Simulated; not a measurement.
# F8Sn4, a composed functional: a self-consistent calculation at fixed positions

Program: an electronic-structure code (development build), plane waves with its own PAW datasets. The cell matches entry 1527293 of the Crystallography Open Database, at 0.996 times its volume per atom.

## Input

Lengths are in Å, energies in eV and positions fractional. Keys for the starting density, mixing and convergence are left out.

```yaml
crystal:
  lattice:
    - [4.98164347, 0.0, 0.0]
    - [0.0, 5.13172485, 0.0]
    - [0.0, 0.0, 8.46536889]
  atoms:
    - { symbol: F, position: [0.541, 0.163, 0.996] }
    - { symbol: F, position: [0.959, 0.837, 0.496] }
    - { symbol: F, position: [0.041, 0.337, 0.004] }
    - { symbol: F, position: [0.459, 0.663, 0.504] }
    - { symbol: Sn, position: [0.274, 0.023, 0.13] }
    - { symbol: Sn, position: [0.226, 0.977, 0.63] }
    - { symbol: Sn, position: [0.774, 0.477, 0.87] }
    - { symbol: Sn, position: [0.726, 0.523, 0.37] }
    - { symbol: F, position: [0.378, 0.202, 0.385] }
    - { symbol: F, position: [0.122, 0.798, 0.885] }
    - { symbol: F, position: [0.878, 0.298, 0.615] }
    - { symbol: F, position: [0.622, 0.702, 0.115] }
kpoints:
  mp_grid: { grid: [4, 4, 2], shift: [0.0, 0.5, 0.5] }
magnetization:
  spin_polarized: false
scf:
  occupations: { method: cold, width: 0.0119 }
  lower_state_search: "off"
hamiltonian:
  pseudopotentials: { kind: paw }
  xc: { exchange: { pbe: 0.84, b88: 0.16 }, correlation: pbe }
basis:
  ecutwfc: 420
```

## Result

- Free energy: -30580.9490 eV per cell, -2548.4124 eV per atom (its zero depends on the PAW datasets)
- Energy extrapolated to zero smearing: -30580.9490 eV per cell
- Valence electrons: 112
- k-points at the start of the run: 6
- Spin: not polarised

Electrons near each atom are the smooth valence density's integral over a sphere (radii in Å: F 0.96, Sn 1.40). The spheres may overlap, only waves up to 11 Å⁻¹ are summed, and the values aren't ionic charges.

| Atom | Electrons |
|---|---|
| F 1 | 6.79 |
| F 2 | 6.79 |
| F 3 | 6.79 |
| F 4 | 6.79 |
| Sn 5 | 12.27 |
| Sn 6 | 12.27 |
| Sn 7 | 12.27 |
| Sn 8 | 12.27 |
| F 9 | 6.67 |
| F 10 | 6.67 |
| F 11 | 6.67 |
| F 12 | 6.67 |

Long-wave Fourier components of the smooth valence density, as its integral over the cell times exp(-iG·r), in electrons:

| h k l | d, Å | Re | Im |
|---|---|---|---|
| 0 1 1 | 4.388 | 0.00 | -7.23 |
| 0 1 -1 | 4.388 | 0.00 | -7.23 |
| 1 0 1 | 4.293 | 0.00 | 15.5 |
| 1 0 -1 | 4.293 | 0.00 | -15.5 |
| 0 0 2 | 4.233 | 25.2 | 0.00 |
| 1 1 0 | 3.574 | 0.00 | -37.9 |
| 1 -1 0 | 3.574 | 0.00 | -37.9 |
| 1 1 1 | 3.293 | -11.2 | 13.6 |
| 1 1 -1 | 3.293 | -11.2 | -13.6 |
| 1 -1 1 | 3.293 | -11.2 | -13.6 |
| 1 -1 -1 | 3.293 | -11.2 | 13.6 |
| 0 1 2 | 3.265 | 0.00 | -26.8 |
| 0 1 -2 | 3.265 | 0.00 | 26.8 |
| 1 0 2 | 3.226 | -18.3 | 0.00 |

This state isn't known to be the ground state.
